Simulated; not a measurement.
# NH3, BLYP: a self-consistent calculation at fixed positions

Program: an electronic-structure code (development build), plane waves with its own PAW datasets. The system is an isolated atom, molecule or cluster in a periodic box.

## Input

Lengths are in Å, energies in eV and positions fractional. Keys for the starting density, mixing and convergence are left out.

```yaml
crystal:
  lattice:
    - [11.805185, 0.0, 0.0]
    - [0.0, 11.703857, 0.0]
    - [0.0, 0.0, 12.133647]
  atoms:
    - { symbol: "N", position: [0.468787671, 0.483601119, 0.491895732] }
    - { symbol: H, position: [0.550837734, 0.453050973, 0.466557298] }
    - { symbol: H, position: [0.483766068, 0.521827224, 0.562996699] }
    - { symbol: H, position: [0.449162266, 0.546949027, 0.437003301] }
kpoints:
  mp_grid: { grid: [1, 1, 1], shift: [0.0, 0.0, 0.0] }
magnetization:
  spin_polarized: false
scf:
  occupations: { method: fixed }
  lower_state_search: "off"
hamiltonian:
  pseudopotentials: { kind: paw }
  xc: blyp
basis:
  ecutwfc: 420
```

## Result

- Free energy: -433.9694 eV per cell, -108.4923 eV per atom (its zero depends on the PAW datasets)
- Valence electrons: 8
- k-points at the start of the run: 1
- Spin: not polarised

Electrons near each atom are the smooth valence density's integral over a sphere (radii in Å: N 1.02, H 0.66). The spheres may overlap, only waves up to 11 Å⁻¹ are summed, and the values aren't ionic charges.

| Atom | Electrons |
|---|---|
| N 1 | 5.39 |
| H 2 | 0.86 |
| H 3 | 1.02 |
| H 4 | 0.95 |

Long-wave Fourier components of the smooth valence density, as its integral over the cell times exp(-iG·r), in electrons:

| h k l | d, Å | Re | Im |
|---|---|---|---|
| 0 0 1 | 12.134 | -7.64 | -0.44 |
| 1 0 0 | 11.805 | -7.56 | -1.15 |
| 0 1 0 | 11.704 | -7.64 | -0.48 |
| 1 0 1 | 8.461 | 7.16 | 1.51 |
| 1 0 -1 | 8.461 | 7.29 | 0.70 |
| 0 1 1 | 8.424 | 7.27 | 0.89 |
| 0 1 -1 | 8.424 | 7.33 | 0.07 |
| 1 1 0 | 8.312 | 7.22 | 1.55 |
| 1 -1 0 | 8.312 | 7.23 | 0.66 |
| 1 1 1 | 6.857 | -6.81 | -1.91 |
| 1 1 -1 | 6.857 | -6.98 | -1.10 |
| 1 -1 1 | 6.857 | -6.89 | -0.96 |
| 1 -1 -1 | 6.857 | -6.95 | -0.26 |
| 0 0 2 | 6.067 | 6.67 | 0.80 |

This state isn't known to be the ground state.
